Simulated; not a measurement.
# Hg2Bi4S8, BLYP: a self-consistent calculation at fixed positions

Program: an electronic-structure code (development build), plane waves with its own PAW datasets. The cell is a slab in vacuum. It was generated, and needn't be a real material.

## Input

Lengths are in Å, energies in eV and positions fractional. Keys for the starting density, mixing and convergence are left out.

```yaml
crystal:
  lattice:
    - [9.209386, 0.0, 0.0]
    - [4.553162, 12.937132, 0.0]
    - [0.0, 0.0, 19.45419448]
  atoms:
    - { symbol: Hg, position: [0.8178, 0.956996, 0.53547878] }
    - { symbol: Hg, position: [0.315984, 0.432266, 0.52928763] }
    - { symbol: Bi, position: [0.917675, 0.617782, 0.43692377] }
    - { symbol: Bi, position: [0.977777, 0.335365, 0.49252985] }
    - { symbol: Bi, position: [0.264893, 0.819358, 0.52022033] }
    - { symbol: Bi, position: [0.391283, 0.071755, 0.54513125] }
    - { symbol: S, position: [0.502888, 0.893165, 0.51856708] }
    - { symbol: S, position: [0.130651, 0.982364, 0.53769092] }
    - { symbol: S, position: [0.964426, 0.778842, 0.54091859] }
    - { symbol: S, position: [0.636617, 0.118282, 0.54516108] }
    - { symbol: S, position: [0.964616, 0.502804, 0.56307623] }
    - { symbol: S, position: [0.635249, 0.371963, 0.50567274] }
    - { symbol: S, position: [0.576112, 0.657225, 0.47175205] }
    - { symbol: S, position: [0.305662, 0.285027, 0.47380795] }
kpoints:
  mp_grid: { grid: [2, 2, 1], shift: [0.5, 0.0, 0.0] }
magnetization:
  spin_polarized: false
scf:
  occupations: { method: fermi_dirac }
  lower_state_search: "off"
hamiltonian:
  pseudopotentials: { kind: paw }
  xc: blyp
efield:
  axis: 3
  dipole_correction: true
basis:
  ecutwfc: 420
```

## Result

- Free energy: -84631.4213 eV per cell, -6045.1015 eV per atom (its zero depends on the PAW datasets)
- Energy extrapolated to zero smearing: -84631.2766 eV per cell
- Valence electrons: 148
- k-points at the start of the run: 2
- Spin: not polarised

Electrons near each atom are the smooth valence density's integral over a sphere (radii in Å: Hg 1.40, Bi 1.40, S 1.32). The spheres may overlap, only waves up to 11 Å⁻¹ are summed, and the values aren't ionic charges.

| Atom | Electrons |
|---|---|
| Hg 1 | 18.67 |
| Hg 2 | 18.50 |
| Bi 3 | 12.53 |
| Bi 4 | 12.61 |
| Bi 5 | 12.88 |
| Bi 6 | 12.80 |
| S 7 | 5.30 |
| S 8 | 5.45 |
| S 9 | 5.17 |
| S 10 | 5.30 |
| S 11 | 5.05 |
| S 12 | 4.92 |
| S 13 | 4.91 |
| S 14 | 5.22 |

Long-wave Fourier components of the smooth valence density, as its integral over the cell times exp(-iG·r), in electrons:

| h k l | d, Å | Re | Im |
|---|---|---|---|
| 0 0 1 | 19.454 | -141 | 13.3 |
| 0 1 0 | 12.937 | 3.34 | 2.32 |
| 0 1 1 | 10.773 | -0.99 | 9.50 |
| 0 1 -1 | 10.773 | -6.04 | -12.8 |
| 0 0 2 | 9.727 | 123 | -25.0 |
| 1 0 0 | 8.687 | 8.23 | -9.04 |
| 1 1 0 | 8.665 | -21.3 | 17.8 |
| 1 0 1 | 7.932 | -2.86 | 5.36 |
| 1 0 -1 | 7.932 | -11.6 | 13.2 |
| 1 1 1 | 7.915 | 12.3 | -13.9 |
| 1 1 -1 | 7.915 | 26.1 | -19.6 |
| 0 1 2 | 7.775 | -0.37 | -20.5 |
| 0 1 -2 | 7.775 | 8.13 | 20.2 |
| 0 0 3 | 6.485 | -97.8 | 33.7 |

This state isn't known to be the ground state.
